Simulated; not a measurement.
# CuO2Ca2Cl2, r2SCAN +U: a self-consistent calculation at fixed positions

Program: an electronic-structure code (development build), plane waves with its own PAW datasets. The cell is strained, with displaced atoms. It was generated, and needn't be a real material.

## Input

Lengths are in Å, energies in eV and positions fractional. Keys for the starting density, mixing and convergence are left out.

```yaml
crystal:
  lattice:
    - [-0.023309, 3.904039, 0.041946]
    - [3.975532, -0.023309, 0.007445]
    - [1.961692, 1.859126, -7.627152]
  atoms:
    - { symbol: Cu, position: [0.03519, 0.01588, 0.981322], spin: 1.12 }
    - { symbol: O, position: [0.511602, 0.999657, 0.006619] }
    - { symbol: O, position: [0.001051, 0.503858, 0.994274] }
    - { symbol: Ca, position: [0.439923, 0.432032, 0.178142] }
    - { symbol: Ca, position: [0.593978, 0.601462, 0.823689] }
    - { symbol: Cl, position: [0.147943, 0.194734, 0.636869] }
    - { symbol: Cl, position: [0.847604, 0.850647, 0.37694] }
kpoints:
  mp_grid: { grid: [5, 5, 3], shift: [0.5, 0.5, 0.0] }
magnetization:
  spin_polarized: true
scf:
  occupations: { method: fermi_dirac }
hamiltonian:
  pseudopotentials: { kind: paw }
  xc: r2scan
  hubbard:
    projectors: all-electron-ortho-atomic
    sites: [{ species: Cu, l: d, u_eff: 2.97 }]
basis:
  ecutwfc: 500
```

## Result

- Free energy: -13588.4065 eV per cell, -1941.2009 eV per atom (its zero depends on the PAW datasets)
- Valence electrons: 65
- Spin: collinear
- Total spin moment of the cell: about 0.9 μB

Electrons near each atom are the smooth valence density's integral over a sphere (radii in Å: Cu 1.40, O 0.95, Ca 1.40, Cl 1.28). The spheres may overlap, only waves up to 11 Å⁻¹ are summed, and the values aren't ionic charges. The spin moments are the program's own, from other spheres that don't overlap.

| Atom | Electrons | Spin moment, μB |
|---|---|---|
| Cu 1 | 18.98 | 0.64 |
| O 2 | 5.76 | 0.12 |
| O 3 | 5.76 | 0.12 |
| Ca 4 | 8.51 | 0.00 |
| Ca 5 | 8.51 | 0.00 |
| Cl 6 | 6.23 | 0.00 |
| Cl 7 | 6.21 | 0.01 |

Eigenvalues of the Hubbard occupation matrices (spin up; spin down):

- Cu 1 3d: 0.98 0.99 1.00 1.00 1.00; 0.39 0.98 1.00 1.00 1.00

Long-wave Fourier components of the smooth valence density, as the integral over the cell of the density times exp(-iG·r), in electrons:

| h k l | d, Å | Re | Im |
|---|---|---|---|
| 0 0 1 | 7.651 | 28.6 | 2.40 |
| 0 1 0 | 3.851 | 8.70 | -0.83 |
| 0 1 1 | 3.844 | 7.70 | 0.66 |
| 0 0 2 | 3.825 | 17.0 | 3.78 |
| 1 0 0 | 3.802 | 9.19 | -1.77 |
| 1 0 1 | 3.763 | 6.83 | 0.24 |
| 0 1 -1 | 3.141 | 7.85 | -2.02 |
| 1 0 -1 | 3.132 | 6.62 | -5.42 |
| 0 1 2 | 3.129 | 9.16 | 2.80 |
| 1 0 2 | 3.068 | 10.2 | 1.47 |
| 1 -1 0 | 2.802 | 21.9 | -0.49 |
| 1 1 1 | 2.769 | 21.0 | -5.63 |
| 1 -1 -1 | 2.642 | 6.59 | -3.65 |
| 1 -1 1 | 2.620 | 5.00 | -0.30 |

This state isn't known to be the ground state.
